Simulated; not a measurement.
# Mo2Ta2N2, PBE: a self-consistent calculation at fixed positions

Program: an electronic-structure code (development build), plane waves with its own PAW datasets. The cell is strained, with displaced atoms. It was generated, and needn't be a real material.

## Input

Lengths are in Å, energies in eV and positions fractional. Keys for the starting density, mixing and convergence are left out.

```yaml
crystal:
  lattice:
    - [3.046903, -0.013094, -0.031723]
    - [-0.013094, 3.060063, 0.028095]
    - [-0.080312, 0.071127, 7.837374]
  atoms:
    - { symbol: Mo, position: [0.997135, 0.494284, 0.90615] }
    - { symbol: Mo, position: [0.493966, 0.007179, 0.103734] }
    - { symbol: Ta, position: [0.018269, 0.495594, 0.335016] }
    - { symbol: Ta, position: [0.497102, 0.021447, 0.662899] }
    - { symbol: "N", position: [0.000391, 0.510469, 0.622178] }
    - { symbol: "N", position: [0.522091, 0.004323, 0.380025] }
kpoints:
  mp_grid: { grid: [6, 6, 3], shift: [0.5, 0.0, 0.5] }
magnetization:
  spin_polarized: false
scf:
  occupations: { method: fermi_dirac }
  lower_state_search: "off"
hamiltonian:
  pseudopotentials: { kind: paw }
  xc: pbe
basis:
  ecutwfc: 420
```

## Result

- Free energy: -30548.9788 eV per cell, -5091.4965 eV per atom (its zero depends on the PAW datasets)
- Energy extrapolated to zero smearing: -30548.9563 eV per cell
- Valence electrons: 64
- k-points at the start of the run: 54
- Spin: not polarised

Electrons near each atom are the smooth valence density's integral over a sphere (radii in Å: Mo 1.40, Ta 1.40, N 1.02). The spheres may overlap, only waves up to 11 Å⁻¹ are summed, and the values aren't ionic charges.

| Atom | Electrons |
|---|---|
| Mo 1 | 13.00 |
| Mo 2 | 13.09 |
| Ta 3 | 11.61 |
| Ta 4 | 11.58 |
| N 5 | 5.11 |
| N 6 | 5.13 |

Long-wave Fourier components of the smooth valence density, as its integral over the cell times exp(-iG·r), in electrons:

| h k l | d, Å | Re | Im |
|---|---|---|---|
| 0 0 1 | 7.835 | 2.02 | -0.68 |
| 0 0 2 | 3.918 | -1.32 | -0.51 |
| 0 1 0 | 3.060 | -0.06 | -1.61 |
| 1 0 0 | 3.046 | 0.00 | -0.58 |
| 0 1 1 | 2.868 | -0.03 | -2.43 |
| 1 0 -1 | 2.859 | 0.81 | -2.38 |
| 0 1 -1 | 2.833 | -0.63 | 2.31 |
| 1 0 1 | 2.820 | -0.09 | 2.31 |
| 0 0 3 | 2.612 | 10.9 | 0.50 |
| 0 1 2 | 2.433 | -0.76 | -14.1 |
| 1 0 -2 | 2.429 | 0.83 | -14.0 |
| 0 1 -2 | 2.390 | -0.21 | 14.1 |
| 1 0 2 | 2.381 | 0.21 | 14.2 |
| 1 -1 0 | 2.168 | -22.6 | -0.25 |

This state isn't known to be the ground state.
